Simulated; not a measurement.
# Ru6B4Th2, r2SCAN: a self-consistent calculation at fixed positions

Program: an electronic-structure code (development build), plane waves with its own PAW datasets. The cell is disordered. It was generated, and needn't be a real material.

## Input

Lengths are in Å, energies in eV and positions fractional. Keys for the starting density, mixing and convergence are left out.

```yaml
crystal:
  lattice:
    - [4.744804, 0.529376, 0.770025]
    - [0.61686, 6.068843, 0.870744]
    - [0.02298, -0.584843, 5.976144]
  atoms:
    - { symbol: Ru, position: [0.448443, 0.97285, 0.930015] }
    - { symbol: Ru, position: [0.671236, 0.592708, 0.135318] }
    - { symbol: Ru, position: [0.81016, 0.001038, 0.609328] }
    - { symbol: Ru, position: [0.722966, 0.567594, 0.661169] }
    - { symbol: Ru, position: [0.761826, 0.954817, 0.216935] }
    - { symbol: Ru, position: [0.032434, 0.232368, 0.806971] }
    - { symbol: B, position: [0.133904, 0.06585, 0.353466] }
    - { symbol: B, position: [0.178061, 0.244698, 0.119019] }
    - { symbol: B, position: [0.304488, 0.86849, 0.623676] }
    - { symbol: B, position: [0.090003, 0.692792, 0.548203] }
    - { symbol: Th, position: [0.197065, 0.609372, 0.933205] }
    - { symbol: Th, position: [0.403891, 0.33599, 0.435656] }
kpoints:
  mp_grid: { grid: [4, 3, 3], shift: [0.0, 0.0, 0.0] }
magnetization:
  spin_polarized: false
scf:
  occupations: { method: fermi_dirac }
  lower_state_search: "off"
hamiltonian:
  pseudopotentials: { kind: paw }
  xc: r2scan
basis:
  ecutwfc: 500
```

## Result

- Free energy: -62452.3737 eV per cell, -5204.3645 eV per atom (its zero depends on the PAW datasets)
- Energy extrapolated to zero smearing: -62452.2168 eV per cell
- Valence electrons: 132
- k-points at the start of the run: 19
- Spin: not polarised

Electrons near each atom are the smooth valence density's integral over a sphere (radii in Å: Ru 1.40, B 1.15, Th 1.40). The spheres may overlap, only waves up to 11 Å⁻¹ are summed, and the values aren't ionic charges.

| Atom | Electrons |
|---|---|
| Ru 1 | 15.66 |
| Ru 2 | 15.47 |
| Ru 3 | 15.80 |
| Ru 4 | 15.48 |
| Ru 5 | 15.39 |
| Ru 6 | 15.64 |
| B 7 | 2.95 |
| B 8 | 3.19 |
| B 9 | 2.93 |
| B 10 | 3.22 |
| Th 11 | 9.09 |
| Th 12 | 9.03 |

Long-wave Fourier components of the smooth valence density, as its integral over the cell times exp(-iG·r), in electrons:

| h k l | d, Å | Re | Im |
|---|---|---|---|
| 0 1 0 | 5.998 | 9.91 | 4.42 |
| 0 0 1 | 5.935 | 7.64 | 14.5 |
| 1 0 0 | 4.658 | -2.30 | 24.1 |
| 0 1 1 | 4.242 | 7.69 | 4.69 |
| 0 1 -1 | 4.196 | -6.47 | 5.97 |
| 1 1 0 | 4.159 | -12.0 | -8.70 |
| 1 0 1 | 3.954 | -0.19 | 1.93 |
| 1 1 1 | 3.650 | 3.90 | -16.4 |
| 1 0 -1 | 3.430 | -12.7 | -19.5 |
| 1 -1 0 | 3.334 | 16.1 | 13.4 |
| 1 1 -1 | 3.206 | -26.6 | -15.4 |
| 1 -1 1 | 3.037 | -13.5 | -6.99 |
| 0 2 0 | 2.999 | 24.8 | -11.2 |
| 0 0 2 | 2.967 | -7.43 | -14.3 |

This state isn't known to be the ground state.
